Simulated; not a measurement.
# F8Br2Cs2, r2SCAN: a self-consistent calculation at fixed positions

Program: an electronic-structure code (development build), plane waves with its own PAW datasets. The cell is a known structure type with other elements put in, at an estimated volume. It was generated, and needn't be a real material.

## Input

Lengths are in Å, energies in eV and positions fractional. Keys for the starting density, mixing and convergence are left out.

```yaml
crystal:
  lattice:
    - [0.0, 6.016695, 0.0]
    - [6.016695, 0.0, 0.0]
    - [3.008348, 3.008348, -7.752864]
  atoms:
    - { symbol: F, position: [0.6692, 0.4387, 0.123] }
    - { symbol: F, position: [0.1887, 0.4578, 0.623] }
    - { symbol: F, position: [0.2078, 0.4383, 0.123] }
    - { symbol: F, position: [0.1883, 0.9192, 0.623] }
    - { symbol: F, position: [0.0808, 0.8113, 0.377] }
    - { symbol: F, position: [0.5613, 0.7922, 0.877] }
    - { symbol: F, position: [0.5422, 0.8117, 0.377] }
    - { symbol: F, position: [0.5617, 0.3308, 0.877] }
    - { symbol: Br, position: [0.5, 0.5, 0.0] }
    - { symbol: Br, position: [0.25, 0.75, 0.5] }
    - { symbol: Cs, position: [0.0, 0.0, 0.0] }
    - { symbol: Cs, position: [0.75, 0.25, 0.5] }
kpoints:
  mp_grid: { grid: [3, 3, 3], shift: [0.0, 0.0, 0.5] }
magnetization:
  spin_polarized: false
scf:
  occupations: { method: fermi_dirac }
  lower_state_search: "off"
hamiltonian:
  pseudopotentials: { kind: paw }
  xc: r2scan
basis:
  ecutwfc: 500
```

## Result

- Free energy: -23412.3705 eV per cell, -1951.0309 eV per atom (its zero depends on the PAW datasets)
- Energy extrapolated to zero smearing: -23412.0890 eV per cell
- Valence electrons: 88
- k-points at the start of the run: 6
- Spin: not polarised

Electrons near each atom are the smooth valence density's integral over a sphere (radii in Å: F 0.96, Br 1.40, Cs 1.40). The spheres may overlap, only waves up to 11 Å⁻¹ are summed, and the values aren't ionic charges.

| Atom | Electrons |
|---|---|
| F 1 | 6.84 |
| F 2 | 6.84 |
| F 3 | 6.84 |
| F 4 | 6.84 |
| F 5 | 6.84 |
| F 6 | 6.84 |
| F 7 | 6.84 |
| F 8 | 6.84 |
| Br 9 | 9.16 |
| Br 10 | 9.16 |
| Cs 11 | 6.66 |
| Cs 12 | 6.66 |

Long-wave Fourier components of the smooth valence density, as the integral over the cell of the density times exp(-iG·r), in electrons:

| h k l | d, Å | Re | Im |
|---|---|---|---|
| 0 1 0 | 5.609 | -8.12 | 8.12 |
| 0 1 1 | 5.609 | -8.12 | -8.12 |
| 1 0 0 | 5.609 | -8.12 | -8.12 |
| 1 0 1 | 5.609 | -8.12 | 8.12 |
| 0 1 2 | 3.921 | -14.5 | 14.5 |
| 0 1 -1 | 3.921 | -14.5 | -14.5 |
| 1 0 2 | 3.921 | -14.5 | -14.5 |
| 1 0 -1 | 3.921 | -14.5 | 14.5 |
| 0 0 2 | 3.876 | 17.4 | 0.00 |
| 1 -1 1 | 3.730 | 19.7 | 0.00 |
| 1 1 2 | 3.730 | 19.7 | 0.00 |
| 1 -1 -1 | 3.730 | 19.7 | 0.00 |
| 1 1 0 | 3.730 | 19.7 | 0.00 |
| 0 2 1 | 3.008 | 11.9 | 0.00 |

This state isn't known to be the ground state.
